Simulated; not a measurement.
# Ir4, r2SCAN: a self-consistent calculation at fixed positions

Program: an electronic-structure code (development build), plane waves with its own PAW datasets. The cell is a slab in vacuum. It was generated, and needn't be a real material.

## Input

Lengths are in Å, energies in eV and positions fractional. Keys for the starting density, mixing and convergence are left out.

```yaml
crystal:
  lattice:
    - [4.702943, 0.0, 0.0]
    - [-0.011367, -2.964024, 0.0]
    - [0.0, 0.0, 21.1926789]
  atoms:
    - { symbol: Ir, position: [0.246708, 0.660579, 0.46855215] }
    - { symbol: Ir, position: [0.249725, 0.25063, 0.5989181] }
    - { symbol: Ir, position: [0.747735, 0.831595, 0.4010819] }
    - { symbol: Ir, position: [0.794434, 0.291341, 0.50730856] }
kpoints:
  mp_grid: { grid: [4, 6, 1], shift: [0.0, 0.0, 0.0] }
magnetization:
  spin_polarized: false
scf:
  occupations: { method: fermi_dirac, width: 0.0734 }
  lower_state_search: "off"
hamiltonian:
  pseudopotentials: { kind: paw }
  xc: r2scan
efield:
  axis: 3
  dipole_correction: true
basis:
  ecutwfc: 500
```

## Result

- Free energy: -47785.2164 eV per cell, -11946.3041 eV per atom (its zero depends on the PAW datasets)
- Energy extrapolated to zero smearing: -47785.1203 eV per cell
- Valence electrons: 68
- k-points at the start of the run: 14
- Spin: not polarised

Electrons near each atom are the smooth valence density's integral over a sphere (radii in Å: Ir 1.40). The spheres may overlap, only waves up to 11 Å⁻¹ are summed, and the values aren't ionic charges.

| Atom | Electrons |
|---|---|
| Ir 1 | 15.65 |
| Ir 2 | 15.40 |
| Ir 3 | 15.62 |
| Ir 4 | 15.69 |

Long-wave Fourier components of the smooth valence density, as its integral over the cell times exp(-iG·r), in electrons:

| h k l | d, Å | Re | Im |
|---|---|---|---|
| 0 0 1 | 21.193 | -60.6 | -2.52 |
| 0 0 2 | 10.596 | 41.5 | 4.75 |
| 0 0 3 | 7.064 | -19.0 | -6.44 |
| 0 0 4 | 5.298 | 1.39 | 7.46 |
| 1 0 0 | 4.703 | 3.85 | -0.60 |
| 1 0 1 | 4.591 | 8.38 | 0.58 |
| 1 0 -1 | 4.591 | -16.0 | 0.08 |
| 1 0 2 | 4.299 | -14.5 | -0.01 |
| 1 0 -2 | 4.299 | 21.9 | 0.85 |
| 0 0 5 | 4.239 | 6.25 | -7.77 |
| 1 0 3 | 3.915 | 11.4 | -0.99 |
| 1 0 -3 | 3.915 | -18.5 | -2.00 |
| 0 0 6 | 3.532 | -4.05 | 7.45 |
| 1 0 4 | 3.517 | -0.65 | 2.23 |

This state isn't known to be the ground state.
